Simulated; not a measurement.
# MgSe, PBE: a self-consistent calculation at fixed positions

Program: an electronic-structure code (development build), plane waves with its own PAW datasets. The cell matches entry 9008673 of the Crystallography Open Database, at 1.049 times its volume per atom.

## Input

Lengths are in Å, energies in eV and positions fractional. Keys for the starting density, mixing and convergence are left out.

```yaml
crystal:
  lattice:
    - [0.0, 2.769448, 2.769448]
    - [2.769448, 0.0, 2.769448]
    - [2.769448, 2.769448, 0.0]
  atoms:
    - { symbol: Mg, position: [0.0, 0.0, 0.0] }
    - { symbol: Se, position: [0.5, 0.5, 0.5] }
kpoints:
  mp_grid: { grid: [6, 6, 6], shift: [0.0, 0.0, 0.0] }
magnetization:
  spin_polarized: false
scf:
  occupations: { method: fermi_dirac }
  lower_state_search: "off"
hamiltonian:
  pseudopotentials: { kind: paw }
  xc: pbe
basis:
  ecutwfc: 420
```

## Result

- Free energy: -7395.3567 eV per cell, -3697.6784 eV per atom (its zero depends on the PAW datasets)
- Energy extrapolated to zero smearing: -7395.3567 eV per cell
- Valence electrons: 26
- k-points at the start of the run: 16
- Spin: not polarised

Electrons near each atom are the smooth valence density's integral over a sphere (radii in Å: Mg 1.40, Se 1.40). The spheres may overlap, only waves up to 11 Å⁻¹ are summed, and the values aren't ionic charges.

| Atom | Electrons |
|---|---|
| Mg 1 | 8.81 |
| Se 2 | 15.12 |

Long-wave Fourier components of the smooth valence density, as its integral over the cell times exp(-iG·r), in electrons:

| h k l | d, Å | Re | Im |
|---|---|---|---|
| 0 0 1 | 3.198 | -4.17 | 0.00 |
| 0 1 0 | 3.198 | -4.17 | 0.00 |
| 1 0 0 | 3.198 | -4.17 | 0.00 |
| 1 1 1 | 3.198 | -4.17 | 0.00 |
| 0 1 1 | 2.769 | 17.1 | 0.00 |
| 1 0 1 | 2.769 | 17.1 | 0.00 |
| 1 1 0 | 2.769 | 17.1 | 0.00 |
| 1 2 1 | 1.958 | 13.3 | 0.00 |
| 2 1 1 | 1.958 | 13.3 | 0.00 |
| 0 1 -1 | 1.958 | 13.3 | 0.00 |
| 1 0 -1 | 1.958 | 13.3 | 0.00 |
| 1 1 2 | 1.958 | 13.3 | 0.00 |
| 1 -1 0 | 1.958 | 13.3 | 0.00 |
| 0 1 2 | 1.670 | -1.27 | 0.00 |

This state isn't known to be the ground state.
